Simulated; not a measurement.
# Be30, r2SCAN: a self-consistent calculation at fixed positions

Program: an electronic-structure code (development build), plane waves with its own PAW datasets. The cell is a slab in vacuum. It was generated, and needn't be a real material.

## Input

Lengths are in Å, energies in eV and positions fractional. Keys for the starting density, mixing and convergence are left out.

```yaml
crystal:
  lattice:
    - [2.776122, 0.0, 0.0]
    - [-0.003743, -4.59029, 0.0]
    - [0.0, 0.0, 51.81306403]
  atoms:
    - { symbol: Be, position: [0.075812, 0.293995, 0.17982586] }
    - { symbol: Be, position: [0.446404, 0.290143, 0.22746832] }
    - { symbol: Be, position: [0.959314, 0.327797, 0.26775773] }
    - { symbol: Be, position: [0.469182, 0.29938, 0.32278689] }
    - { symbol: Be, position: [0.003634, 0.312085, 0.36196577] }
    - { symbol: Be, position: [0.551227, 0.292741, 0.41660046] }
    - { symbol: Be, position: [0.990726, 0.31329, 0.45591675] }
    - { symbol: Be, position: [0.614619, 0.300853, 0.50334982] }
    - { symbol: Be, position: [0.013072, 0.337713, 0.54756534] }
    - { symbol: Be, position: [0.619632, 0.338058, 0.59921711] }
    - { symbol: Be, position: [0.990615, 0.314646, 0.64990979] }
    - { symbol: Be, position: [0.607387, 0.39908, 0.69352985] }
    - { symbol: Be, position: [0.063196, 0.330499, 0.74575278] }
    - { symbol: Be, position: [0.595355, 0.330084, 0.78644976] }
    - { symbol: Be, position: [0.077888, 0.348887, 0.83594871] }
    - { symbol: Be, position: [0.499983, 0.725021, 0.16405129] }
    - { symbol: Be, position: [0.047548, 0.73929, 0.20711515] }
    - { symbol: Be, position: [0.525182, 0.751015, 0.2542977] }
    - { symbol: Be, position: [0.032052, 0.751738, 0.31059537] }
    - { symbol: Be, position: [0.583618, 0.800869, 0.35270388] }
    - { symbol: Be, position: [0.96699, 0.860973, 0.39640995] }
    - { symbol: Be, position: [0.573629, 0.793499, 0.44553685] }
    - { symbol: Be, position: [0.030877, 0.794162, 0.48918122] }
    - { symbol: Be, position: [0.447917, 0.76246, 0.53274333] }
    - { symbol: Be, position: [0.096821, 0.778724, 0.57982865] }
    - { symbol: Be, position: [0.602566, 0.806097, 0.62532764] }
    - { symbol: Be, position: [0.026757, 0.835722, 0.67304302] }
    - { symbol: Be, position: [0.578662, 0.848614, 0.72364408] }
    - { symbol: Be, position: [4.5e-05, 0.870634, 0.77147444] }
    - { symbol: Be, position: [0.572118, 0.872693, 0.81529361] }
kpoints:
  mp_grid: { grid: [6, 4, 1], shift: [0.0, 0.5, 0.0] }
magnetization:
  spin_polarized: false
scf:
  occupations: { method: fermi_dirac }
  lower_state_search: "off"
hamiltonian:
  pseudopotentials: { kind: paw }
  xc: r2scan
efield:
  axis: 3
  dipole_correction: true
  amplitude: -0.213
basis:
  ecutwfc: 500
```

## Result

- Free energy: -2766.5373 eV per cell, -92.2179 eV per atom (its zero depends on the PAW datasets)
- Energy extrapolated to zero smearing: -2766.4056 eV per cell
- Valence electrons: 60
- k-points at the start of the run: 12
- Spin: not polarised

Electrons near each atom are the smooth valence density's integral over a sphere (radii in Å: Be 1.31). The spheres may overlap, only waves up to 11 Å⁻¹ are summed, and the values aren't ionic charges.

| Atom | Electrons |
|---|---|
| Be 1 | 1.30 |
| Be 2 | 1.38 |
| Be 3 | 1.33 |
| Be 4 | 1.39 |
| Be 5 | 1.36 |
| Be 6 | 1.37 |
| Be 7 | 1.40 |
| Be 8 | 1.33 |
| Be 9 | 1.33 |
| Be 10 | 1.27 |
| Be 11 | 1.31 |
| Be 12 | 1.29 |
| Be 13 | 1.34 |
| Be 14 | 1.37 |
| Be 15 | 1.13 |
| Be 16 | 1.24 |
| Be 17 | 1.34 |
| Be 18 | 1.32 |
| Be 19 | 1.29 |
| Be 20 | 1.39 |
| Be 21 | 1.31 |
| Be 22 | 1.33 |
| Be 23 | 1.36 |
| Be 24 | 1.37 |
| Be 25 | 1.30 |
| Be 26 | 1.28 |
| Be 27 | 1.30 |
| Be 28 | 1.24 |
| Be 29 | 1.36 |
| Be 30 | 1.27 |

Long-wave Fourier components of the smooth valence density, as its integral over the cell times exp(-iG·r), in electrons:

| h k l | d, Å | Re | Im |
|---|---|---|---|
| 0 0 1 | 51.813 | -22.0 | -0.44 |
| 0 0 2 | 25.907 | -12.3 | 0.24 |
| 0 0 3 | 17.271 | -3.65 | -0.58 |
| 0 0 4 | 12.953 | 4.00 | 0.44 |
| 0 0 5 | 10.363 | 5.49 | 0.51 |
| 0 0 6 | 8.636 | 3.16 | -0.09 |
| 0 0 7 | 7.402 | -2.82 | -0.69 |
| 0 0 8 | 6.477 | -2.50 | 0.41 |
| 0 0 9 | 5.757 | 0.08 | -0.42 |
| 0 0 10 | 5.181 | -1.69 | -0.22 |
| 0 0 11 | 4.710 | 0.85 | 1.89 |
| 0 1 0 | 4.590 | -2.45 | 0.37 |
| 0 1 1 | 4.572 | 1.12 | 0.64 |
| 0 1 -1 | 4.572 | 0.12 | -1.65 |

This state isn't known to be the ground state.
